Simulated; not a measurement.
# I6La2, PBE0: a self-consistent calculation at fixed positions

Program: an electronic-structure code (development build), plane waves with its own PAW datasets. The cell is a known structure type with other elements put in, then strained and with its atoms displaced. It was generated, and needn't be a real material.

## Input

Lengths are in Å, energies in eV and positions fractional. Keys for the starting density, mixing and convergence are left out.

```yaml
crystal:
  lattice:
    - [4.357125, 6.603933, -0.068025]
    - [4.133007, -6.458619, -0.251235]
    - [0.21923, -0.081571, -5.847541]
  atoms:
    - { symbol: I, position: [0.826337, 0.175474, 0.724498] }
    - { symbol: I, position: [0.147596, 0.799594, 0.256821] }
    - { symbol: La, position: [0.360074, 0.639392, 0.755682] }
    - { symbol: La, position: [0.642178, 0.386452, 0.265915] }
    - { symbol: I, position: [0.308658, 0.106734, 0.757636] }
    - { symbol: I, position: [0.687083, 0.883707, 0.279206] }
    - { symbol: I, position: [0.092789, 0.28755, 0.237197] }
    - { symbol: I, position: [0.860854, 0.695938, 0.762039] }
kpoints:
  mp_grid: { grid: [2, 2, 2], shift: [0, 0, 0] }
magnetization:
  spin_polarized: false
scf:
  occupations: { method: gaussian, width: 0.0188 }
hamiltonian:
  pseudopotentials: { kind: paw }
  xc: pbe0
basis:
  ecutwfc: 420
```

## Result

The hybrid ran on the mesh above. Its free energy and density were then corrected to a 3×3×3 mesh, by adding the change that a PBE run showed between the two meshes.

- Free energy: -57613.6908 eV per cell, -7201.7114 eV per atom (its zero depends on the PAW datasets)
- Valence electrons: 124
- k-points at the start of the run: 8
- Spin: not polarised

Electrons near each atom are the smooth valence density's integral over a sphere (radii in Å: I 1.40, La 1.40). The spheres may overlap, only waves up to 11 Å⁻¹ are summed, and the values aren't ionic charges.

| Atom | Electrons |
|---|---|
| I 1 | 15.09 |
| I 2 | 15.08 |
| La 3 | 7.84 |
| La 4 | 7.85 |
| I 5 | 15.05 |
| I 6 | 15.06 |
| I 7 | 15.06 |
| I 8 | 15.06 |

Long-wave Fourier components of the smooth valence density, as the integral over the cell of the density times exp(-iG·r), in electrons:

| h k l | d, Å | Re | Im |
|---|---|---|---|
| 1 0 0 | 7.223 | 16.8 | 4.61 |
| 0 1 0 | 6.990 | 14.4 | 2.10 |
| 1 -1 0 | 6.526 | 2.85 | 0.86 |
| 0 0 1 | 5.833 | -3.15 | 0.10 |
| 0 1 1 | 4.662 | 4.41 | 1.87 |
| 1 0 1 | 4.649 | -4.46 | -9.23 |
| 1 0 -1 | 4.435 | 6.99 | -0.36 |
| 1 -1 -1 | 4.415 | -13.0 | -4.05 |
| 0 1 -1 | 4.315 | -9.91 | -2.11 |
| 1 -1 1 | 4.286 | 16.6 | -2.10 |
| 1 1 0 | 4.234 | -7.43 | -2.45 |
| 2 -1 0 | 3.928 | -17.7 | 3.97 |
| 1 -2 0 | 3.815 | -18.4 | 1.09 |
| 2 0 0 | 3.612 | -26.5 | -1.42 |

This state isn't known to be the ground state.
